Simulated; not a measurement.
# O3VCu, r2SCAN +U: a self-consistent calculation at fixed positions

Program: an electronic-structure code (development build), plane waves with its own PAW datasets. The cell is strained, with displaced atoms. It was generated, and needn't be a real material.

## Input

Lengths are in Å, energies in eV and positions fractional. Keys for the starting density, mixing and convergence are left out.

```yaml
crystal:
  lattice:
    - [4.702504, 0.013504, -0.029316]
    - [2.262002, 4.765015, 0.003377]
    - [-2.300494, 1.132713, 4.094112]
  atoms:
    - { symbol: O, position: [0.35109, 0.230913, 0.972483] }
    - { symbol: V, position: [0.185139, 0.967117, 0.835384], spin: 2.0 }
    - { symbol: O, position: [0.990409, 0.774602, 0.546301] }
    - { symbol: O, position: [0.275156, 0.756237, 0.199301] }
    - { symbol: Cu, position: [0.230995, 0.415472, 0.372969], spin: 1.0 }
kpoints:
  mp_grid: { grid: [5, 4, 5], shift: [0.0, 0.0, 0.5] }
magnetization:
  spin_polarized: true
scf:
  occupations: { method: fermi_dirac }
hamiltonian:
  pseudopotentials: { kind: paw }
  xc: r2scan
  hubbard:
    projectors: all-electron-ortho-atomic
    sites:
      - { species: Cu, l: d, u_eff: 1.51 }
      - { species: V, l: d, u_eff: 3.97 }
      - { species: O, l: p, u_eff: 5.41 }
basis:
  ecutwfc: 500
```

## Result

- Free energy: -11240.2864 eV per cell, -2248.0573 eV per atom (its zero depends on the PAW datasets)
- Energy extrapolated to zero smearing: -11240.2861 eV per cell
- Valence electrons: 50
- k-points at the start of the run: 51
- Spin: collinear
- Total spin moment of the cell: about 0.0 μB

Electrons near each atom are the smooth valence density's integral over a sphere (radii in Å: O 0.95, V 1.40, Cu 1.40). The spheres may overlap, only waves up to 11 Å⁻¹ are summed, and the values aren't ionic charges. The spin moments are the program's own, from other spheres that don't overlap.

| Atom | Electrons | Spin moment, μB |
|---|---|---|
| O 1 | 5.50 | -0.73 |
| V 2 | 12.84 | 1.75 |
| O 3 | 5.53 | -0.74 |
| O 4 | 5.54 | -0.73 |
| Cu 5 | 18.06 | -0.07 |

Long-wave Fourier components of the smooth valence density, as its integral over the cell times exp(-iG·r), in electrons:

| h k l | d, Å | Re | Im |
|---|---|---|---|
| 0 1 0 | 4.578 | -2.72 | -0.94 |
| 0 0 1 | 4.075 | -4.45 | -5.79 |
| 1 0 -1 | 3.933 | 0.44 | -3.02 |
| 1 1 0 | 3.917 | -3.09 | 11.6 |
| 1 0 0 | 3.579 | 6.63 | -32.3 |
| 0 1 1 | 3.565 | 10.8 | 15.8 |
| 1 1 -1 | 3.514 | -6.28 | -21.1 |
| 0 1 -1 | 2.700 | 15.2 | -16.2 |
| 1 -1 -1 | 2.638 | -19.7 | -13.3 |
| 1 2 0 | 2.602 | 16.7 | -1.53 |
| 1 1 1 | 2.427 | 15.7 | -6.93 |
| 1 0 -2 | 2.414 | -17.4 | 2.28 |
| 2 1 -1 | 2.351 | -12.7 | -4.54 |
| 1 -1 0 | 2.316 | 6.46 | -0.45 |

This state isn't known to be the ground state.
